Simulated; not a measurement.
# YTe, r2SCAN: a self-consistent calculation at fixed positions

Program: an electronic-structure code (development build), plane waves with its own PAW datasets. The cell is a known structure type with other elements put in, at an estimated volume. It was generated, and needn't be a real material.

## Input

Lengths are in Å, energies in eV and positions fractional. Keys for the starting density, mixing and convergence are left out.

```yaml
crystal:
  lattice:
    - [0.0, 3.184221, 3.184221]
    - [3.184221, 0.0, 3.184221]
    - [3.184221, 3.184221, 0.0]
  atoms:
    - { symbol: "Y", position: [0.0, 0.0, 0.0] }
    - { symbol: Te, position: [0.5, 0.5, 0.5] }
kpoints:
  mp_grid: { grid: [5, 5, 5], shift: [0.0, 0.0, 0.0] }
magnetization:
  spin_polarized: false
scf:
  occupations: { method: cold, width: 0.0102 }
  lower_state_search: "off"
hamiltonian:
  pseudopotentials: { kind: paw }
  xc: r2scan
basis:
  ecutwfc: 500
```

## Result

- Free energy: -10857.5058 eV per cell, -5428.7529 eV per atom (its zero depends on the PAW datasets)
- Energy extrapolated to zero smearing: -10857.5057 eV per cell
- Valence electrons: 27
- k-points at the start of the run: 10
- Spin: not polarised

Electrons near each atom are the smooth valence density's integral over a sphere (radii in Å: Y 1.40, Te 1.40). The spheres may overlap, only waves up to 11 Å⁻¹ are summed, and the values aren't ionic charges.

| Atom | Electrons |
|---|---|
| Y 1 | 8.75 |
| Te 2 | 14.23 |

Long-wave Fourier components of the smooth valence density, as its integral over the cell times exp(-iG·r), in electrons:

| h k l | d, Å | Re | Im |
|---|---|---|---|
| 0 1 0 | 3.677 | -4.68 | 0.00 |
| 1 0 0 | 3.677 | -4.68 | 0.00 |
| 1 1 1 | 3.677 | -4.68 | 0.00 |
| 0 0 1 | 3.677 | -4.68 | 0.00 |
| 0 1 1 | 3.184 | 15.4 | 0.00 |
| 1 0 1 | 3.184 | 15.4 | 0.00 |
| 1 1 0 | 3.184 | 15.4 | 0.00 |
| 0 1 -1 | 2.252 | 10.5 | 0.00 |
| 1 0 -1 | 2.252 | 10.5 | 0.00 |
| 1 1 2 | 2.252 | 10.5 | 0.00 |
| 1 2 1 | 2.252 | 10.5 | 0.00 |
| 1 -1 0 | 2.252 | 10.5 | 0.00 |
| 2 1 1 | 2.252 | 10.5 | 0.00 |
| 0 2 1 | 1.920 | -2.95 | 0.00 |

This state isn't known to be the ground state.
